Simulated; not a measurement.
# Mg2Cr4O8, r2SCAN: a self-consistent calculation at fixed positions

Program: an electronic-structure code (development build), plane waves with its own PAW datasets. The cell is a slab in vacuum. It was generated, and needn't be a real material.

## Input

Lengths are in Å, energies in eV and positions fractional. Keys for the starting density, mixing and convergence are left out.

```yaml
crystal:
  lattice:
    - [5.992734, 0.0, 0.0]
    - [-0.013664, -5.875096, 0.0]
    - [0.0, 0.0, 20.24881781]
  atoms:
    - { symbol: Mg, position: [0.776945, 0.102538, 0.52392774] }
    - { symbol: Mg, position: [0.827837, 0.565243, 0.41977759] }
    - { symbol: Cr, position: [0.3052, 0.3458, 0.47218081] }
    - { symbol: Cr, position: [0.534527, 0.59171, 0.58022241] }
    - { symbol: Cr, position: [0.267867, 0.829937, 0.4707155] }
    - { symbol: Cr, position: [0.049175, 0.596965, 0.57459535] }
    - { symbol: O, position: [0.772197, 0.368711, 0.57943745] }
    - { symbol: O, position: [0.074958, 0.573511, 0.47616853] }
    - { symbol: O, position: [0.756792, 0.820991, 0.57264314] }
    - { symbol: O, position: [0.554701, 0.557998, 0.46871423] }
    - { symbol: O, position: [0.550921, 0.071819, 0.46077858] }
    - { symbol: O, position: [0.286038, 0.832302, 0.56912195] }
    - { symbol: O, position: [0.061472, 0.067699, 0.46203562] }
    - { symbol: O, position: [0.275294, 0.405042, 0.56921544] }
kpoints:
  mp_grid: { grid: [3, 3, 1], shift: [0.0, 0.0, 0.0] }
magnetization:
  spin_polarized: false
scf:
  occupations: { method: fermi_dirac }
  lower_state_search: "off"
hamiltonian:
  pseudopotentials: { kind: paw }
  xc: r2scan
efield:
  axis: 3
  dipole_correction: true
basis:
  ecutwfc: 500
```

## Result

- Free energy: -21928.2269 eV per cell, -1566.3019 eV per atom (its zero depends on the PAW datasets)
- Energy extrapolated to zero smearing: -21927.9130 eV per cell
- Valence electrons: 124
- k-points at the start of the run: 5
- Spin: not polarised

Electrons near each atom are the smooth valence density's integral over a sphere (radii in Å: Mg 1.40, Cr 1.40, O 0.95). The spheres may overlap, only waves up to 11 Å⁻¹ are summed, and the values aren't ionic charges.

| Atom | Electrons |
|---|---|
| Mg 1 | 9.89 |
| Mg 2 | 9.33 |
| Cr 3 | 13.63 |
| Cr 4 | 13.79 |
| Cr 5 | 13.74 |
| Cr 6 | 13.93 |
| O 7 | 5.67 |
| O 8 | 5.84 |
| O 9 | 5.67 |
| O 10 | 5.67 |
| O 11 | 5.61 |
| O 12 | 5.62 |
| O 13 | 5.63 |
| O 14 | 5.77 |

Long-wave Fourier components of the smooth valence density, as its integral over the cell times exp(-iG·r), in electrons:

| h k l | d, Å | Re | Im |
|---|---|---|---|
| 0 0 1 | 20.249 | -115 | 10.4 |
| 0 0 2 | 10.124 | 90.2 | -16.7 |
| 0 0 3 | 6.750 | -56.4 | 16.2 |
| 1 0 0 | 5.993 | -1.95 | -9.21 |
| 0 1 0 | 5.875 | -25.2 | 14.7 |
| 1 0 1 | 5.746 | -0.10 | 8.65 |
| 1 0 -1 | 5.746 | 4.08 | 11.2 |
| 0 1 1 | 5.642 | 16.6 | -19.1 |
| 0 1 -1 | 5.642 | 26.6 | -6.00 |
| 1 0 2 | 5.157 | 2.39 | -9.91 |
| 1 0 -2 | 5.157 | -6.53 | -13.4 |
| 0 1 2 | 5.082 | -3.35 | 18.0 |
| 0 1 -2 | 5.082 | -20.6 | -4.31 |
| 0 0 4 | 5.062 | 21.8 | -8.58 |

This state isn't known to be the ground state.
